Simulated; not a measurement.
# SiS2, PBEsol: a self-consistent calculation at fixed positions

Program: an electronic-structure code (development build), plane waves with its own PAW datasets. The cell is a known structure type with other elements put in, then strained and with its atoms displaced. It was generated, and needn't be a real material.

## Input

Lengths are in Å, energies in eV and positions fractional. Keys for the starting density, mixing and convergence are left out.

```yaml
crystal:
  lattice:
    - [3.767491, 0.11325, -0.102032]
    - [-1.785668, 3.152872, -0.0172]
    - [-0.159961, -0.123491, 5.801134]
  atoms:
    - { symbol: Si, position: [0.991484, 0.996259, 0.014321] }
    - { symbol: S, position: [0.233911, 0.607356, 0.230794] }
    - { symbol: S, position: [0.657779, 0.309139, 0.746636] }
kpoints:
  mp_grid: { grid: [5, 6, 3], shift: [0.0, 0.0, 0.0] }
magnetization:
  spin_polarized: false
scf:
  occupations: { method: fermi_dirac }
  lower_state_search: "off"
hamiltonian:
  pseudopotentials: { kind: paw }
  xc: pbesol
basis:
  ecutwfc: 420
```

## Result

- Free energy: -2391.4797 eV per cell, -797.1599 eV per atom (its zero depends on the PAW datasets)
- Energy extrapolated to zero smearing: -2391.4737 eV per cell
- Valence electrons: 16
- k-points at the start of the run: 46
- Spin: not polarised

Electrons near each atom are the smooth valence density's integral over a sphere (radii in Å: Si 1.40, S 1.32). The spheres may overlap, only waves up to 11 Å⁻¹ are summed, and the values aren't ionic charges.

| Atom | Electrons |
|---|---|
| Si 1 | 3.04 |
| S 2 | 5.23 |
| S 3 | 5.06 |

Long-wave Fourier components of the smooth valence density, as its integral over the cell times exp(-iG·r), in electrons:

| h k l | d, Å | Re | Im |
|---|---|---|---|
| 0 0 1 | 5.791 | 3.12 | -0.14 |
| 1 0 0 | 3.328 | -0.10 | -0.41 |
| 0 1 0 | 3.203 | -2.23 | -0.85 |
| 1 -1 0 | 3.161 | -2.59 | -0.23 |
| 1 0 -1 | 2.974 | 5.50 | 1.40 |
| 0 0 2 | 2.896 | -3.82 | -0.78 |
| 0 1 -1 | 2.852 | -3.13 | -0.73 |
| 1 0 1 | 2.805 | -3.36 | -1.82 |
| 1 -1 -1 | 2.804 | -2.95 | 0.03 |
| 0 1 1 | 2.756 | 3.86 | 1.09 |
| 1 -1 1 | 2.747 | 3.82 | 0.45 |
| 1 0 -2 | 2.261 | 1.17 | 0.25 |
| 0 1 -2 | 2.192 | 1.28 | 0.14 |
| 1 -1 -2 | 2.162 | 1.31 | -0.07 |

This state isn't known to be the ground state.
